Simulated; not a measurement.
# I3ScSe4HgIn2, a composed functional: a self-consistent calculation at fixed positions

Program: an electronic-structure code (development build), plane waves with its own PAW datasets. The cell is a stack of two films. It was generated, and needn't be a real material.

## Input

Lengths are in Å, energies in eV and positions fractional. Keys for the starting density, mixing and convergence are left out.

```yaml
crystal:
  lattice:
    - [5.426321, -0.00613, -0.007365]
    - [-0.00613, 5.405891, -0.024529]
    - [-0.016124, -0.053702, 11.864738]
  atoms:
    - { symbol: I, position: [0.926972, 0.062714, 0.288083] }
    - { symbol: I, position: [0.924871, 0.557261, 0.097655] }
    - { symbol: I, position: [0.421686, 0.548866, 0.283817] }
    - { symbol: Sc, position: [0.422177, 0.052792, 0.098322] }
    - { symbol: Se, position: [0.771572, 0.104734, 0.604034] }
    - { symbol: Se, position: [0.269423, 0.070892, 0.907226] }
    - { symbol: Se, position: [0.307822, 0.562315, 0.602118] }
    - { symbol: Se, position: [0.812328, 0.601854, 0.906112] }
    - { symbol: Hg, position: [0.54222, 0.832505, 0.747518] }
    - { symbol: In, position: [0.036546, 0.83904, 0.483478] }
    - { symbol: In, position: [0.051799, 0.342614, 0.755785] }
kpoints:
  mp_grid: { grid: [4, 4, 2], shift: [0.5, 0.0, 0.5] }
magnetization:
  spin_polarized: false
scf:
  occupations: { method: fermi_dirac }
  lower_state_search: "off"
hamiltonian:
  pseudopotentials: { kind: paw }
  xc: { exchange: r2scan, correlation: pbe }
basis:
  ecutwfc: 500
```

## Result

- Free energy: -71685.0149 eV per cell, -6516.8195 eV per atom (its zero depends on the PAW datasets)
- Energy extrapolated to zero smearing: -71684.9298 eV per cell
- Valence electrons: 172
- k-points at the start of the run: 16
- Spin: not polarised

Electrons near each atom are the smooth valence density's integral over a sphere (radii in Å: I 1.40, Sc 1.40, Se 1.40, Hg 1.40, In 1.40). The spheres may overlap, only waves up to 11 Å⁻¹ are summed, and the values aren't ionic charges.

| Atom | Electrons |
|---|---|
| I 1 | 15.14 |
| I 2 | 15.18 |
| I 3 | 15.11 |
| Sc 4 | 9.23 |
| Se 5 | 15.14 |
| Se 6 | 15.16 |
| Se 7 | 15.12 |
| Se 8 | 15.22 |
| Hg 9 | 18.64 |
| In 10 | 11.43 |
| In 11 | 11.41 |

Long-wave Fourier components of the smooth valence density, as its integral over the cell times exp(-iG·r), in electrons:

| h k l | d, Å | Re | Im |
|---|---|---|---|
| 0 0 1 | 11.864 | 3.42 | 19.1 |
| 0 0 2 | 5.932 | -17.2 | -7.93 |
| 1 0 0 | 5.426 | 9.57 | 0.37 |
| 0 1 0 | 5.406 | 2.15 | 15.0 |
| 1 0 -1 | 4.940 | 0.37 | 12.4 |
| 0 1 -1 | 4.936 | -3.00 | -7.79 |
| 1 0 1 | 4.930 | -0.94 | -7.53 |
| 0 1 1 | 4.902 | -11.3 | 2.45 |
| 0 1 -2 | 4.014 | 4.34 | -4.21 |
| 1 0 -2 | 4.009 | 12.6 | -7.64 |
| 1 0 2 | 3.998 | 20.7 | 2.40 |
| 0 1 2 | 3.978 | -1.58 | 11.1 |
| 0 0 3 | 3.955 | 5.70 | 22.2 |
| 1 -1 0 | 3.834 | 0.74 | 17.3 |

This state isn't known to be the ground state.
